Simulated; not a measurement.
# RbNbO3, PBE: a self-consistent calculation at fixed positions

Program: an electronic-structure code (development build), plane waves with its own PAW datasets. The cell is strained, with displaced atoms. It was generated, and needn't be a real material.

## Input

Lengths are in Å, energies in eV and positions fractional. Keys for the starting density, mixing and convergence are left out.

```yaml
crystal:
  lattice:
    - [-3.973657, 0.052553, 0.022311]
    - [0.021922, -2.82808, 3.005259]
    - [-0.054685, 2.859476, 3.036424]
  atoms:
    - { symbol: Rb, position: [0.017525, 0.016502, 0.027209] }
    - { symbol: Nb, position: [0.49512, 0.526126, 0.502006] }
    - { symbol: O, position: [0.008158, 0.542125, 0.524924] }
    - { symbol: O, position: [0.50354, 0.047433, 0.535086] }
    - { symbol: O, position: [0.49997, 0.527559, 0.050855] }
kpoints:
  mp_grid: { grid: [5, 5, 4], shift: [0.0, 0.0, 0.5] }
magnetization:
  spin_polarized: false
scf:
  occupations: { method: fermi_dirac }
  lower_state_search: "off"
hamiltonian:
  pseudopotentials: { kind: paw }
  xc: pbe
basis:
  ecutwfc: 420
```

## Result

- Free energy: -9526.5406 eV per cell, -1905.3081 eV per atom (its zero depends on the PAW datasets)
- Energy extrapolated to zero smearing: -9526.5406 eV per cell
- Valence electrons: 40
- k-points at the start of the run: 50
- Spin: not polarised

Electrons near each atom are the smooth valence density's integral over a sphere (radii in Å: Rb 1.40, Nb 1.40, O 0.95). The spheres may overlap, only waves up to 11 Å⁻¹ are summed, and the values aren't ionic charges.

| Atom | Electrons |
|---|---|
| Rb 1 | 7.57 |
| Nb 2 | 11.87 |
| O 3 | 5.76 |
| O 4 | 5.70 |
| O 5 | 5.72 |

Long-wave Fourier components of the smooth valence density, as the integral over the cell of the density times exp(-iG·r), in electrons:

| h k l | d, Å | Re | Im |
|---|---|---|---|
| 0 0 1 | 4.162 | -8.29 | -0.60 |
| 0 1 0 | 4.119 | -7.95 | 1.52 |
| 1 0 0 | 3.972 | -7.99 | -1.04 |
| 0 1 1 | 3.021 | 6.82 | 0.31 |
| 1 0 1 | 2.913 | 6.02 | 0.31 |
| 1 -1 0 | 2.877 | 5.93 | -0.18 |
| 0 1 -1 | 2.843 | 5.73 | -1.47 |
| 1 1 0 | 2.842 | 5.98 | 0.36 |
| 1 0 -1 | 2.836 | 5.89 | -0.49 |
| 1 1 1 | 2.417 | 7.65 | -5.92 |
| 1 -1 -1 | 2.392 | 8.04 | 4.41 |
| 1 -1 1 | 2.341 | 8.89 | -1.52 |
| 1 1 -1 | 2.283 | 8.56 | 0.06 |
| 0 0 2 | 2.081 | 14.5 | -5.10 |

This state isn't known to be the ground state.
